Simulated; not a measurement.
# F6TlCs3, PBE: a self-consistent calculation at fixed positions

Program: an electronic-structure code (development build), plane waves with its own PAW datasets. The cell is strained, with displaced atoms. It was generated, and needn't be a real material.

## Input

Lengths are in Å, energies in eV and positions fractional. Keys for the starting density, mixing and convergence are left out.

```yaml
crystal:
  lattice:
    - [0.116247, 6.687981, -0.013515]
    - [6.495917, 0.116247, -0.06924]
    - [3.355233, 3.411708, -4.95311]
  atoms:
    - { symbol: F, position: [0.993487, 0.29552, 0.001578] }
    - { symbol: F, position: [0.296457, 0.001271, 0.990694] }
    - { symbol: F, position: [0.995078, 0.711776, 0.007535] }
    - { symbol: F, position: [0.716073, 0.993648, 0.004586] }
    - { symbol: Tl, position: [0.99515, 0.004502, 0.993091] }
    - { symbol: F, position: [0.213374, 0.203998, 0.576332] }
    - { symbol: F, position: [0.789573, 0.796901, 0.42417] }
    - { symbol: Cs, position: [0.49166, 0.503541, 0.021258] }
    - { symbol: Cs, position: [0.749765, 0.254296, 0.502576] }
    - { symbol: Cs, position: [0.255642, 0.741351, 0.49818] }
kpoints:
  mp_grid: { grid: [3, 4, 4], shift: [0.5, 0.0, 0.5] }
magnetization:
  spin_polarized: false
scf:
  occupations: { method: fermi_dirac, width: 0.0756 }
  lower_state_search: "off"
hamiltonian:
  pseudopotentials: { kind: paw }
  xc: pbe
basis:
  ecutwfc: 420
```

## Result

- Free energy: -33309.8663 eV per cell, -3330.9866 eV per atom (its zero depends on the PAW datasets)
- Energy extrapolated to zero smearing: -33309.8663 eV per cell
- Valence electrons: 82
- k-points at the start of the run: 24
- Spin: not polarised

Electrons near each atom are the smooth valence density's integral over a sphere (radii in Å: F 0.96, Tl 1.40, Cs 1.40). The spheres may overlap, only waves up to 11 Å⁻¹ are summed, and the values aren't ionic charges.

| Atom | Electrons |
|---|---|
| F 1 | 6.79 |
| F 2 | 6.75 |
| F 3 | 6.83 |
| F 4 | 6.84 |
| Tl 5 | 12.55 |
| F 6 | 6.74 |
| F 7 | 6.71 |
| Cs 8 | 6.70 |
| Cs 9 | 6.72 |
| Cs 10 | 6.71 |

Long-wave Fourier components of the smooth valence density, as its integral over the cell times exp(-iG·r), in electrons:

| h k l | d, Å | Re | Im |
|---|---|---|---|
| 1 0 1 | 5.535 | 17.9 | 1.32 |
| 1 0 0 | 5.518 | 17.0 | 0.57 |
| 0 1 1 | 5.468 | 17.4 | 1.66 |
| 0 1 0 | 5.365 | 17.3 | 0.14 |
| 0 0 1 | 4.911 | 18.4 | -0.48 |
| 1 1 1 | 4.741 | 10.9 | -0.22 |
| 1 -1 0 | 4.577 | 10.5 | 1.14 |
| 1 1 2 | 3.441 | 3.47 | -0.03 |
| 1 1 0 | 3.382 | 2.46 | 0.23 |
| 1 -1 -1 | 3.369 | 1.89 | 0.68 |
| 2 0 1 | 3.342 | 31.6 | 1.35 |
| 1 -1 1 | 3.328 | 2.85 | 0.37 |
| 0 2 1 | 3.246 | 30.9 | 0.65 |
| 0 1 2 | 2.948 | 5.32 | 1.96 |

This state isn't known to be the ground state.
